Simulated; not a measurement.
# Cl6Br2SbHg3, a composed functional: a self-consistent calculation at fixed positions

Program: an electronic-structure code (development build), plane waves with its own PAW datasets. The cell is a known structure type with other elements put in, at an estimated volume. It was generated, and needn't be a real material.

## Input

Lengths are in Å, energies in eV and positions fractional. Keys for the starting density, mixing and convergence are left out.

```yaml
crystal:
  lattice:
    - [6.873148, 0.0, 0.0]
    - [1.072864, 6.874738, 0.0]
    - [0.911733, 0.124231, 7.413758]
  atoms:
    - { symbol: Cl, position: [0.71297, 0.69571, 0.44137] }
    - { symbol: Cl, position: [0.28703, 0.30429, 0.55863] }
    - { symbol: Cl, position: [0.84648, 0.2263, 0.49574] }
    - { symbol: Cl, position: [0.15352, 0.7737, 0.50426] }
    - { symbol: Br, position: [0.49223, 0.24783, 0.90691] }
    - { symbol: Br, position: [0.50777, 0.75217, 0.09309] }
    - { symbol: Sb, position: [0.0, 0.5, 0.5] }
    - { symbol: Hg, position: [0.66146, 0.23133, 0.16842] }
    - { symbol: Hg, position: [0.33854, 0.76867, 0.83158] }
    - { symbol: Hg, position: [0.0, 0.0, 0.0] }
    - { symbol: Cl, position: [0.09859, 0.47391, 0.19884] }
    - { symbol: Cl, position: [0.90141, 0.52609, 0.80116] }
kpoints:
  mp_grid: { grid: [3, 3, 3], shift: [0.0, 0.5, 0.5] }
magnetization:
  spin_polarized: false
scf:
  occupations: { method: cold, width: 0.0347 }
  lower_state_search: "off"
hamiltonian:
  pseudopotentials: { kind: paw }
  xc: { exchange: rpw86, correlation: lda }
basis:
  ecutwfc: 420
```

## Result

- Free energy: -60958.0666 eV per cell, -5079.8389 eV per atom (its zero depends on the PAW datasets)
- Energy extrapolated to zero smearing: -60958.0670 eV per cell
- Valence electrons: 131
- k-points at the start of the run: 14
- Spin: not polarised

Electrons near each atom are the smooth valence density's integral over a sphere (radii in Å: Cl 1.28, Br 1.40, Sb 1.40, Hg 1.40). The spheres may overlap, only waves up to 11 Å⁻¹ are summed, and the values aren't ionic charges.

| Atom | Electrons |
|---|---|
| Cl 1 | 6.30 |
| Cl 2 | 6.30 |
| Cl 3 | 6.28 |
| Cl 4 | 6.28 |
| Br 5 | 6.12 |
| Br 6 | 6.12 |
| Sb 7 | 13.56 |
| Hg 8 | 18.52 |
| Hg 9 | 18.52 |
| Hg 10 | 18.51 |
| Cl 11 | 6.32 |
| Cl 12 | 6.32 |

Long-wave Fourier components of the smooth valence density, as its integral over the cell times exp(-iG·r), in electrons:

| h k l | d, Å | Re | Im |
|---|---|---|---|
| 0 0 1 | 7.414 | 12.9 | 0.00 |
| 0 1 0 | 6.874 | -5.03 | 0.00 |
| 1 0 0 | 6.743 | 14.4 | 0.00 |
| 1 0 1 | 5.310 | 9.33 | 0.00 |
| 1 1 0 | 5.225 | 21.0 | 0.00 |
| 0 1 1 | 5.083 | 7.68 | 0.00 |
| 0 1 -1 | 4.999 | 49.9 | 0.00 |
| 1 0 -1 | 4.719 | -34.9 | 0.00 |
| 1 1 1 | 4.497 | 48.9 | 0.00 |
| 1 -1 0 | 4.487 | -28.0 | 0.00 |
| 1 1 -1 | 4.075 | 19.5 | 0.00 |
| 1 -1 1 | 3.959 | 8.13 | 0.00 |
| 1 -1 -1 | 3.728 | 8.62 | 0.00 |
| 0 0 2 | 3.707 | 21.0 | 0.00 |

This state isn't known to be the ground state.
